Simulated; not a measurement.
# Zn4Pd2O8, r2SCAN: a self-consistent calculation at fixed positions

Program: an electronic-structure code (development build), plane waves with its own PAW datasets. The cell is a slab in vacuum. It was generated, and needn't be a real material.

## Input

Lengths are in Å, energies in eV and positions fractional. Keys for the starting density, mixing and convergence are left out.

```yaml
crystal:
  lattice:
    - [6.143939, 0.0, 0.0]
    - [3.104601, 5.367658, 0.0]
    - [0.0, 0.0, 18.73075398]
  atoms:
    - { symbol: Zn, position: [0.523422, 0.527827, 0.3953713] }
    - { symbol: Zn, position: [0.539139, 0.046325, 0.40122984] }
    - { symbol: Zn, position: [0.014544, 0.57787, 0.40136046] }
    - { symbol: Zn, position: [0.707941, 0.691864, 0.52278057] }
    - { symbol: Pd, position: [0.042739, 0.022327, 0.48819724] }
    - { symbol: Pd, position: [0.356366, 0.373989, 0.56257304] }
    - { symbol: O, position: [0.538515, 0.561427, 0.59603266] }
    - { symbol: O, position: [0.846159, 0.388962, 0.46041458] }
    - { symbol: O, position: [0.039924, 0.536893, 0.59318677] }
    - { symbol: O, position: [0.052634, 0.060366, 0.6046287] }
    - { symbol: O, position: [0.543542, 0.050379, 0.59663389] }
    - { symbol: O, position: [0.865028, 0.874787, 0.46268333] }
    - { symbol: O, position: [0.38927, 0.37289, 0.46300386] }
    - { symbol: O, position: [0.375899, 0.876166, 0.46404976] }
kpoints:
  mp_grid: { grid: [4, 4, 1], shift: [0.5, 0.0, 0.0] }
magnetization:
  spin_polarized: false
scf:
  occupations: { method: fermi_dirac }
hamiltonian:
  pseudopotentials: { kind: paw }
  xc: r2scan
basis:
  ecutwfc: 500
```

## Result

- Free energy: -31799.7340 eV per cell, -2271.4096 eV per atom (its zero depends on the PAW datasets)
- Energy extrapolated to zero smearing: -31799.5496 eV per cell
- Valence electrons: 132
- k-points at the start of the run: 8
- Spin: not polarised

Electrons near each atom are the smooth valence density's integral over a sphere (radii in Å: Zn 1.40, Pd 1.40, O 0.95). The spheres may overlap, only waves up to 11 Å⁻¹ are summed, and the values aren't ionic charges.

| Atom | Electrons |
|---|---|
| Zn 1 | 11.15 |
| Zn 2 | 11.14 |
| Zn 3 | 11.14 |
| Zn 4 | 11.38 |
| Pd 5 | 17.81 |
| Pd 6 | 17.95 |
| O 7 | 5.38 |
| O 8 | 5.63 |
| O 9 | 5.54 |
| O 10 | 5.21 |
| O 11 | 5.45 |
| O 12 | 5.77 |
| O 13 | 5.69 |
| O 14 | 5.69 |

Long-wave Fourier components of the smooth valence density, as its integral over the cell times exp(-iG·r), in electrons:

| h k l | d, Å | Re | Im |
|---|---|---|---|
| 0 0 1 | 18.731 | -117 | -5.41 |
| 0 0 2 | 9.365 | 78.6 | 8.34 |
| 0 0 3 | 6.244 | -32.0 | -8.05 |
| 0 1 0 | 5.368 | -9.13 | 0.31 |
| 1 1 0 | 5.346 | -4.21 | 9.34 |
| 1 0 0 | 5.318 | -8.93 | -1.91 |
| 0 1 1 | 5.160 | 11.5 | 0.03 |
| 0 1 -1 | 5.160 | 1.42 | -1.03 |
| 1 1 1 | 5.141 | 2.84 | -6.18 |
| 1 1 -1 | 5.141 | 2.89 | -8.12 |
| 1 0 1 | 5.116 | 11.3 | 3.00 |
| 1 0 -1 | 5.116 | 0.92 | 0.21 |
| 0 0 4 | 4.683 | -6.06 | 5.66 |
| 0 1 2 | 4.657 | -7.69 | 2.13 |

This state isn't known to be the ground state.
